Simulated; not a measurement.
# Hg3Ge2S8Gd2, r2SCAN: a self-consistent calculation at fixed positions

Program: an electronic-structure code (development build), plane waves with its own PAW datasets. The cell is a known structure type with other elements put in, at an estimated volume. It was generated, and needn't be a real material.

## Input

Lengths are in Å, energies in eV and positions fractional. Keys for the starting density, mixing and convergence are left out.

```yaml
crystal:
  lattice:
    - [4.725516, 4.117761, 0.0]
    - [4.725516, -4.117761, 0.0]
    - [0.769544, 0.0, -9.487841]
  atoms:
    - { symbol: Hg, position: [0.63938, 0.36062, 0.5] }
    - { symbol: Hg, position: [0.15704, 0.84296, 0.5] }
    - { symbol: Hg, position: [0.47977, 0.52023, 0.0] }
    - { symbol: Ge, position: [0.10308, 0.42846, 0.27003] }
    - { symbol: Ge, position: [0.57154, 0.89692, 0.72997] }
    - { symbol: S, position: [0.226, 0.2706, 0.4598] }
    - { symbol: S, position: [0.7294, 0.774, 0.5402] }
    - { symbol: S, position: [0.248, 0.2766, 0.0777] }
    - { symbol: S, position: [0.7234, 0.752, 0.9223] }
    - { symbol: S, position: [0.7606, 0.3964, 0.2591] }
    - { symbol: S, position: [0.6036, 0.2394, 0.7409] }
    - { symbol: S, position: [0.1622, 0.7646, 0.2555] }
    - { symbol: S, position: [0.2354, 0.8378, 0.7445] }
    - { symbol: Gd, position: [0.6326, 0.936, 0.2286] }
    - { symbol: Gd, position: [0.064, 0.3674, 0.7714] }
kpoints:
  mp_grid: { grid: [3, 3, 2], shift: [0.5, 0.5, 0.0] }
magnetization:
  spin_polarized: false
scf:
  occupations: { method: gaussian, width: 0.2035 }
  lower_state_search: standard
hamiltonian:
  pseudopotentials: { kind: paw }
  xc: r2scan
basis:
  ecutwfc: 500
```

## Result

- Free energy: -76021.0290 eV per cell, -5068.0686 eV per atom (its zero depends on the PAW datasets)
- Energy extrapolated to zero smearing: -76020.9546 eV per cell
- Valence electrons: 172
- k-points at the start of the run: 8
- Spin: not polarised

Electrons near each atom are the smooth valence density's integral over a sphere (radii in Å: Hg 1.40, Ge 1.40, S 1.32, Gd 1.40). The spheres may overlap, only waves up to 11 Å⁻¹ are summed, and the values aren't ionic charges.

| Atom | Electrons |
|---|---|
| Hg 1 | 18.74 |
| Hg 2 | 18.69 |
| Hg 3 | 18.77 |
| Ge 4 | 13.59 |
| Ge 5 | 13.59 |
| S 6 | 5.44 |
| S 7 | 5.44 |
| S 8 | 5.49 |
| S 9 | 5.49 |
| S 10 | 5.48 |
| S 11 | 5.48 |
| S 12 | 5.45 |
| S 13 | 5.45 |
| Gd 14 | 15.75 |
| Gd 15 | 15.75 |

Long-wave Fourier components of the smooth valence density, as its integral over the cell times exp(-iG·r), in electrons:

| h k l | d, Å | Re | Im |
|---|---|---|---|
| 0 0 1 | 9.488 | -19.8 | 0.00 |
| 0 1 0 | 6.200 | -17.8 | 1.50 |
| 1 0 0 | 6.200 | -17.8 | -1.50 |
| 0 1 1 | 5.322 | -15.4 | 4.36 |
| 1 0 1 | 5.322 | -15.4 | -4.36 |
| 0 1 -1 | 5.068 | -14.8 | -3.66 |
| 1 0 -1 | 5.068 | -14.8 | 3.66 |
| 0 0 2 | 4.744 | -5.27 | 0.00 |
| 1 1 0 | 4.710 | -3.97 | 0.00 |
| 1 1 1 | 4.362 | -3.06 | 0.00 |
| 1 -1 0 | 4.118 | -8.89 | 12.0 |
| 1 1 -1 | 4.089 | -27.9 | 0.00 |
| 0 1 2 | 3.868 | -13.9 | -5.86 |
| 1 0 2 | 3.868 | -13.9 | 5.86 |

This state isn't known to be the ground state.
